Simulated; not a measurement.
# Eu2P2O8, PBE: a self-consistent calculation at fixed positions

Program: an electronic-structure code (development build), plane waves with its own PAW datasets. The cell is a known structure type with other elements put in, then strained and with its atoms displaced. It was generated, and needn't be a real material.

## Input

Lengths are in Å, energies in eV and positions fractional. Keys for the starting density, mixing and convergence are left out.

```yaml
crystal:
  lattice:
    - [-3.521081, 3.622246, 3.162444]
    - [3.519558, -3.680527, 3.226206]
    - [3.480244, 3.639689, -3.227917]
  atoms:
    - { symbol: Eu, position: [0.865293, 0.115341, 0.75555] }
    - { symbol: Eu, position: [0.123558, 0.871767, 0.260336] }
    - { symbol: P, position: [0.629965, 0.384506, 0.266276] }
    - { symbol: P, position: [0.363704, 0.616935, 0.739379] }
    - { symbol: O, position: [0.269546, 0.209809, 0.07486] }
    - { symbol: O, position: [0.208517, 0.621162, 0.936266] }
    - { symbol: O, position: [0.635158, 0.207857, 0.445602] }
    - { symbol: O, position: [0.204549, 0.285834, 0.569266] }
    - { symbol: O, position: [0.7053, 0.785375, 0.92744] }
    - { symbol: O, position: [0.780299, 0.708059, 0.422033] }
    - { symbol: O, position: [0.36456, 0.781835, 0.565337] }
    - { symbol: O, position: [0.778922, 0.348592, 0.064573] }
kpoints:
  mp_grid: { grid: [4, 4, 4], shift: [0.0, 0.5, 0.0] }
magnetization:
  spin_polarized: false
scf:
  occupations: { method: fermi_dirac }
  lower_state_search: "off"
hamiltonian:
  pseudopotentials: { kind: paw }
  xc: pbe
basis:
  ecutwfc: 420
```

## Result

- Free energy: -23582.7646 eV per cell, -1965.2304 eV per atom (its zero depends on the PAW datasets)
- Energy extrapolated to zero smearing: -23581.9315 eV per cell
- Valence electrons: 92
- k-points at the start of the run: 32
- Spin: not polarised

Electrons near each atom are the smooth valence density's integral over a sphere (radii in Å: Eu 1.40, P 1.39, O 0.95). The spheres may overlap, only waves up to 11 Å⁻¹ are summed, and the values aren't ionic charges.

| Atom | Electrons |
|---|---|
| Eu 1 | 14.71 |
| Eu 2 | 14.65 |
| P 3 | 7.41 |
| P 4 | 7.89 |
| O 5 | 5.69 |
| O 6 | 5.76 |
| O 7 | 5.69 |
| O 8 | 5.85 |
| O 9 | 5.76 |
| O 10 | 5.89 |
| O 11 | 5.78 |
| O 12 | 5.75 |

Long-wave Fourier components of the smooth valence density, as the integral over the cell of the density times exp(-iG·r), in electrons:

| h k l | d, Å | Re | Im |
|---|---|---|---|
| 1 -1 0 | 5.068 | 0.17 | 1.80 |
| 0 0 1 | 5.011 | -0.93 | 0.03 |
| 0 1 -1 | 4.840 | -10.9 | -1.58 |
| 1 0 0 | 4.753 | 9.34 | 0.56 |
| 1 0 -1 | 4.720 | 11.8 | 1.57 |
| 0 1 0 | 4.717 | 9.47 | 0.13 |
| 1 -1 1 | 3.630 | -33.5 | 1.16 |
| 1 -1 -1 | 3.500 | 33.1 | 2.15 |
| 1 1 -1 | 3.194 | 1.10 | 0.17 |
| 1 -2 1 | 2.907 | 0.17 | 1.26 |
| 0 1 -2 | 2.885 | -1.12 | -2.08 |
| 2 -1 0 | 2.870 | -0.42 | -0.92 |
| 1 0 1 | 2.848 | -2.07 | -0.12 |
| 1 -2 0 | 2.846 | -1.20 | -0.49 |

This state isn't known to be the ground state. Spin polarisation was switched off, and a magnetic state may lie much lower.
